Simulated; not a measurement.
# DyPb3, PBE: a self-consistent calculation at fixed positions

Program: an electronic-structure code (development build), plane waves with its own PAW datasets. The cell is strained, with displaced atoms. It was generated, and needn't be a real material.

## Input

Lengths are in Å, energies in eV and positions fractional. Keys for the starting density, mixing and convergence are left out.

```yaml
crystal:
  lattice:
    - [4.89873, -0.004657, 0.109366]
    - [-0.004657, 4.597907, -0.023365]
    - [0.109366, -0.023365, 4.880166]
  atoms:
    - { symbol: Dy, position: [0.007445, 0.998201, 0.99001] }
    - { symbol: Pb, position: [0.994277, 0.503354, 0.4979] }
    - { symbol: Pb, position: [0.511334, 0.001566, 0.508411] }
    - { symbol: Pb, position: [0.490447, 0.492182, 0.000566] }
kpoints:
  mp_grid: { grid: [4, 4, 4], shift: [0.0, 0.5, 0.5] }
magnetization:
  spin_polarized: false
scf:
  occupations: { method: fermi_dirac }
  lower_state_search: "off"
hamiltonian:
  pseudopotentials: { kind: paw }
  xc: pbe
basis:
  ecutwfc: 420
```

## Result

- Free energy: -46322.4956 eV per cell, -11580.6239 eV per atom (its zero depends on the PAW datasets)
- Energy extrapolated to zero smearing: -46322.1054 eV per cell
- Valence electrons: 62
- k-points at the start of the run: 32
- Spin: not polarised

Electrons near each atom are the smooth valence density's integral over a sphere (radii in Å: Dy 1.40, Pb 1.40). The spheres may overlap, only waves up to 11 Å⁻¹ are summed, and the values aren't ionic charges.

| Atom | Electrons |
|---|---|
| Dy 1 | 17.90 |
| Pb 2 | 12.09 |
| Pb 3 | 12.07 |
| Pb 4 | 12.09 |

Long-wave Fourier components of the smooth valence density, as its integral over the cell times exp(-iG·r), in electrons:

| h k l | d, Å | Re | Im |
|---|---|---|---|
| 1 0 0 | 4.895 | 5.60 | -0.26 |
| 0 0 1 | 4.876 | 5.56 | 1.42 |
| 0 1 0 | 4.598 | 5.54 | -0.21 |
| 1 0 1 | 3.535 | 5.27 | -1.77 |
| 1 0 -1 | 3.380 | 5.16 | -2.38 |
| 0 1 -1 | 3.362 | 5.24 | -1.79 |
| 1 -1 0 | 3.354 | 5.24 | -0.67 |
| 1 1 0 | 3.349 | 5.19 | 0.97 |
| 0 1 1 | 3.329 | 5.21 | 1.08 |
| 1 -1 1 | 2.813 | 32.9 | -0.20 |
| 1 1 1 | 2.791 | 32.6 | 0.33 |
| 1 1 -1 | 2.731 | 31.8 | -0.59 |
| 1 -1 -1 | 2.716 | 31.7 | -1.09 |
| 2 0 0 | 2.447 | 28.1 | -0.71 |

This state isn't known to be the ground state.
